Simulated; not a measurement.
# U2Pt6, PBE: a self-consistent calculation at fixed positions

Program: an electronic-structure code (development build), plane waves with its own PAW datasets. The cell matches entry 2310209 of the Crystallography Open Database, at 1.047 times its volume per atom.

## Input

Lengths are in Å, energies in eV and positions fractional. Keys for the starting density, mixing and convergence are left out.

```yaml
crystal:
  lattice:
    - [5.85341742, 0.0, 0.0]
    - [-2.92670871, 5.06920775, 0.0]
    - [0.0, 0.0, 4.9749986]
  atoms:
    - { symbol: U, position: [0.3333, 0.6667, 0.25], spin: 2.0 }
    - { symbol: U, position: [0.6666, 0.3333, 0.75], spin: 2.0 }
    - { symbol: Pt, position: [0.833, 0.666, 0.25] }
    - { symbol: Pt, position: [0.167, 0.833, 0.75] }
    - { symbol: Pt, position: [0.334, 0.167, 0.25] }
    - { symbol: Pt, position: [0.167, 0.334, 0.75] }
    - { symbol: Pt, position: [0.833, 0.167, 0.25] }
    - { symbol: Pt, position: [0.666, 0.833, 0.75] }
kpoints:
  mp_grid: { grid: [4, 4, 4], shift: [0.0, 0.0, 0.0] }
magnetization:
  spin_polarized: true
scf:
  occupations: { method: methfessel_paxton, width: 0.0773 }
hamiltonian:
  pseudopotentials: { kind: paw }
  xc: pbe
basis:
  ecutwfc: 420
```

## Result

- Free energy: -103324.9946 eV per cell, -12915.6243 eV per atom (its zero depends on the PAW datasets)
- Energy extrapolated to zero smearing: -103324.9941 eV per cell
- Valence electrons: 136
- k-points at the start of the run: 21
- Spin: collinear
- Total spin moment of the cell: about 3.6 μB

Electrons near each atom are the smooth valence density's integral over a sphere (radii in Å: U 1.40, Pt 1.40). The spheres may overlap, only waves up to 11 Å⁻¹ are summed, and the values aren't ionic charges. The spin moments are the program's own, from other spheres that don't overlap.

| Atom | Electrons | Spin moment, μB |
|---|---|---|
| U 1 | 10.96 | 1.54 |
| U 2 | 10.96 | 1.54 |
| Pt 3 | 16.99 | 0.02 |
| Pt 4 | 16.99 | 0.02 |
| Pt 5 | 16.99 | 0.02 |
| Pt 6 | 16.99 | 0.02 |
| Pt 7 | 16.99 | 0.02 |
| Pt 8 | 16.99 | 0.02 |

Long-wave Fourier components of the smooth valence density, as the integral over the cell of the density times exp(-iG·r), in electrons:

| h k l | d, Å | Re | Im |
|---|---|---|---|
| 1 0 0 | 5.069 | 4.90 | 0.00 |
| 1 -1 0 | 5.069 | 4.90 | 0.00 |
| 0 1 0 | 5.069 | 4.91 | 0.00 |
| 1 0 1 | 3.551 | 9.64 | 0.00 |
| 1 0 -1 | 3.551 | -9.64 | 0.00 |
| 1 -1 1 | 3.551 | -9.64 | 0.00 |
| 1 -1 -1 | 3.551 | 9.64 | 0.00 |
| 0 1 1 | 3.551 | -9.64 | 0.00 |
| 0 1 -1 | 3.551 | 9.64 | 0.00 |
| 2 -1 0 | 2.927 | -10.8 | 0.01 |
| 1 1 0 | 2.927 | -10.8 | 0.00 |
| 1 -2 0 | 2.927 | -10.8 | 0.00 |
| 2 0 0 | 2.535 | -31.0 | 0.00 |
| 2 -2 0 | 2.535 | -31.0 | 0.00 |

This state isn't known to be the ground state. An open f shell has many self-consistent states, and a run often ends in a higher one.
